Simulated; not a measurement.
# Pt2Sn2Hf2, a composed functional: a self-consistent calculation at fixed positions

Program: an electronic-structure code (development build), plane waves with its own PAW datasets. The cell is strained, with displaced atoms. It was generated, and needn't be a real material.

## Input

Lengths are in Å, energies in eV and positions fractional. Keys for the starting density, mixing and convergence are left out.

```yaml
crystal:
  lattice:
    - [-3.11074, 0.042595, 3.008194]
    - [3.312818, -0.135247, 3.210272]
    - [-0.177842, 6.380953, -0.092652]
  atoms:
    - { symbol: Pt, position: [0.018104, 0.988784, 0.496784] }
    - { symbol: Pt, position: [0.486546, 0.492559, 0.00089] }
    - { symbol: Sn, position: [0.00952, 0.987411, 0.00453] }
    - { symbol: Sn, position: [0.494485, 0.490917, 0.503233] }
    - { symbol: Hf, position: [0.964719, 0.504981, 0.225189] }
    - { symbol: Hf, position: [0.478232, 0.995035, 0.745284] }
kpoints:
  mp_grid: { grid: [3, 2, 2], shift: [0, 0, 0] }
magnetization:
  spin_polarized: false
scf:
  occupations: { method: gaussian, width: 0.034 }
hamiltonian:
  pseudopotentials: { kind: paw }
  xc: { preset: r2scan0, exx: 0.35 }
basis:
  ecutwfc: 500
```

## Result

The hybrid ran on the mesh above. Its free energy and density were then corrected to a 4×4×3 mesh, by adding the change that an r2SCAN run showed between the two meshes.

- Free energy: -68595.8087 eV per cell, -11432.6348 eV per atom (its zero depends on the PAW datasets)
- Valence electrons: 116
- k-points at the start of the run: 8
- Spin: not polarised

Electrons near each atom are the smooth valence density's integral over a sphere (radii in Å: Pt 1.40, Sn 1.40, Hf 1.40). The spheres may overlap, only waves up to 11 Å⁻¹ are summed, and the values aren't ionic charges.

| Atom | Electrons |
|---|---|
| Pt 1 | 17.11 |
| Pt 2 | 17.20 |
| Sn 3 | 12.58 |
| Sn 4 | 12.47 |
| Hf 5 | 24.19 |
| Hf 6 | 24.15 |

Long-wave Fourier components of the smooth valence density, as the integral over the cell of the density times exp(-iG·r), in electrons:

| h k l | d, Å | Re | Im |
|---|---|---|---|
| 0 0 1 | 6.372 | 2.93 | -0.24 |
| 0 1 0 | 4.605 | -0.03 | 1.92 |
| 1 0 0 | 4.324 | -0.36 | -2.02 |
| 0 1 -1 | 3.841 | -10.4 | -38.9 |
| 0 1 1 | 3.632 | -10.0 | 37.6 |
| 1 0 1 | 3.608 | 3.93 | -37.3 |
| 1 0 -1 | 3.549 | -9.58 | 38.7 |
| 1 -1 0 | 3.203 | 4.53 | -9.59 |
| 0 0 2 | 3.186 | 4.97 | -7.17 |
| 1 1 0 | 3.104 | 4.27 | -4.45 |
| 1 -1 1 | 2.926 | -4.43 | -0.15 |
| 1 1 -1 | 2.820 | -1.77 | 1.42 |
| 1 -1 -1 | 2.802 | 0.51 | 1.70 |
| 1 1 1 | 2.761 | -2.36 | 0.25 |

This state isn't known to be the ground state.
